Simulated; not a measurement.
# PLiS3Zn, r2SCAN: a self-consistent calculation at fixed positions

Program: an electronic-structure code (development build), plane waves with its own PAW datasets. The cell is a crystal's, with a point defect. It was generated, and needn't be a real material.

## Input

Lengths are in Å, energies in eV and positions fractional. Keys for the starting density, mixing and convergence are left out.

```yaml
crystal:
  lattice:
    - [-0.050272, 5.732431, -0.130049]
    - [5.808127, -0.050272, 0.068367]
    - [2.825824, 2.942096, -4.504793]
  atoms:
    - { symbol: P, position: [0.783082, 0.296584, 0.456904] }
    - { symbol: Li, position: [0.53413, 0.515567, 0.95315] }
    - { symbol: S, position: [0.385286, 0.919275, 0.770248] }
    - { symbol: S, position: [0.085389, 0.119584, 0.302652] }
    - { symbol: S, position: [0.841244, 0.350199, 0.766124] }
    - { symbol: Zn, position: [0.01934, 0.9593, 0.993013] }
kpoints:
  mp_grid: { grid: [4, 4, 4], shift: [0.0, 0.5, 0.0] }
magnetization:
  spin_polarized: false
scf:
  occupations: { method: gaussian, width: 0.0101 }
  lower_state_search: "off"
hamiltonian:
  pseudopotentials: { kind: paw }
  xc: r2scan
basis:
  ecutwfc: 500
```

## Result

- Free energy: -7009.5881 eV per cell, -1168.2647 eV per atom (its zero depends on the PAW datasets)
- Energy extrapolated to zero smearing: -7009.5881 eV per cell
- Valence electrons: 38
- k-points at the start of the run: 32
- Spin: not polarised

Electrons near each atom are the smooth valence density's integral over a sphere (radii in Å: P 1.39, Li 1.40, S 1.32, Zn 1.40). The spheres may overlap, only waves up to 11 Å⁻¹ are summed, and the values aren't ionic charges.

| Atom | Electrons |
|---|---|
| P 1 | 4.65 |
| Li 2 | 2.94 |
| S 3 | 5.60 |
| S 4 | 5.41 |
| S 5 | 5.36 |
| Zn 6 | 11.42 |

Long-wave Fourier components of the smooth valence density, as its integral over the cell times exp(-iG·r), in electrons:

| h k l | d, Å | Re | Im |
|---|---|---|---|
| 1 0 1 | 4.924 | 3.63 | -8.02 |
| 0 1 0 | 4.921 | 11.1 | -4.83 |
| 0 1 1 | 4.819 | 5.23 | 4.73 |
| 1 0 0 | 4.727 | 11.2 | 0.74 |
| 0 0 1 | 4.470 | 8.64 | 4.70 |
| 1 -1 0 | 4.112 | 4.28 | -4.30 |
| 1 1 1 | 4.044 | 12.2 | 1.75 |
| 1 -1 1 | 3.102 | 11.2 | -10.0 |
| 1 1 2 | 3.022 | 13.7 | 9.89 |
| 1 1 0 | 2.976 | 12.2 | -7.70 |
| 1 -1 -1 | 2.955 | 8.11 | 2.68 |
| 0 2 1 | 2.903 | 3.45 | 5.75 |
| 2 0 1 | 2.864 | 4.30 | -2.72 |
| 1 0 2 | 2.693 | 5.28 | 1.36 |

This state isn't known to be the ground state.
